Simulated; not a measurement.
# S2Gd6Fe, PBE: a self-consistent calculation at fixed positions

Program: an electronic-structure code (development build), plane waves with its own PAW datasets. The cell is a known structure type with other elements put in, at an estimated volume. It was generated, and needn't be a real material.

## Input

Lengths are in Å, energies in eV and positions fractional. Keys for the starting density, mixing and convergence are left out.

```yaml
crystal:
  lattice:
    - [4.07057529, 7.05044255, 0.0]
    - [-4.07057529, 7.05044255, 0.0]
    - [0.0, 0.0, 4.12906627]
  atoms:
    - { symbol: S, position: [0.6667, 0.6666, 0.5] }
    - { symbol: S, position: [0.3333, 0.3334, 0.5] }
    - { symbol: Gd, position: [0.76214, 0.23786, 0.5], spin: 7.0 }
    - { symbol: Gd, position: [0.23786, 0.0, 0.5], spin: -7.0 }
    - { symbol: Gd, position: [0.0, 0.76214, 0.5], spin: 7.0 }
    - { symbol: Gd, position: [0.4016, 0.5984, 0.0], spin: -7.0 }
    - { symbol: Gd, position: [0.5984, 0.0, 0.0], spin: 7.0 }
    - { symbol: Gd, position: [0.0, 0.4016, 0.0], spin: -7.0 }
    - { symbol: Fe, position: [0.0, 0.0, 0.0], spin: 4.0 }
kpoints:
  mp_grid: { grid: [3, 3, 4], shift: [0.0, 0.0, 0.0] }
magnetization:
  spin_polarized: true
scf:
  occupations: { method: methfessel_paxton, width: 0.0679 }
hamiltonian:
  pseudopotentials: { kind: paw }
  xc: pbe
basis:
  ecutwfc: 420
```

## Result

- Free energy: -62284.0771 eV per cell, -6920.4530 eV per atom (its zero depends on the PAW datasets)
- Energy extrapolated to zero smearing: -62284.0771 eV per cell
- Valence electrons: 136
- k-points at the start of the run: 12
- Spin: collinear
- Total spin moment of the cell: about -43.2 μB

Electrons near each atom are the smooth valence density's integral over a sphere (radii in Å: S 1.32, Gd 1.40, Fe 1.40). The spheres may overlap, only waves up to 11 Å⁻¹ are summed, and the values aren't ionic charges. The spin moments are the program's own, from other spheres that don't overlap.

| Atom | Electrons | Spin moment, μB |
|---|---|---|
| S 1 | 5.22 | 0.04 |
| S 2 | 5.22 | 0.04 |
| Gd 3 | 15.82 | -7.10 |
| Gd 4 | 15.82 | -7.10 |
| Gd 5 | 15.82 | -7.10 |
| Gd 6 | 15.67 | -7.14 |
| Gd 7 | 15.67 | -7.14 |
| Gd 8 | 15.67 | -7.14 |
| Fe 9 | 15.60 | 1.77 |

Long-wave Fourier components of the smooth valence density, as its integral over the cell times exp(-iG·r), in electrons:

| h k l | d, Å | Re | Im |
|---|---|---|---|
| 0 1 0 | 7.050 | 18.3 | 0.00 |
| 1 1 0 | 7.050 | 18.3 | 0.00 |
| 1 0 0 | 7.050 | 18.3 | 0.00 |
| 0 0 1 | 4.129 | 5.40 | 0.00 |
| 1 2 0 | 4.071 | -6.65 | 3.38 |
| 1 -1 0 | 4.071 | -6.65 | 3.38 |
| 2 1 0 | 4.071 | -6.64 | -3.38 |
| 0 1 1 | 3.563 | -5.24 | 0.00 |
| 0 1 -1 | 3.563 | -5.24 | 0.00 |
| 1 0 1 | 3.563 | -5.24 | 0.00 |
| 1 0 -1 | 3.563 | -5.24 | 0.00 |
| 1 1 1 | 3.563 | -5.24 | 0.00 |
| 1 1 -1 | 3.563 | -5.24 | 0.00 |
| 0 2 0 | 3.525 | 17.0 | 0.00 |

This state isn't known to be the ground state.
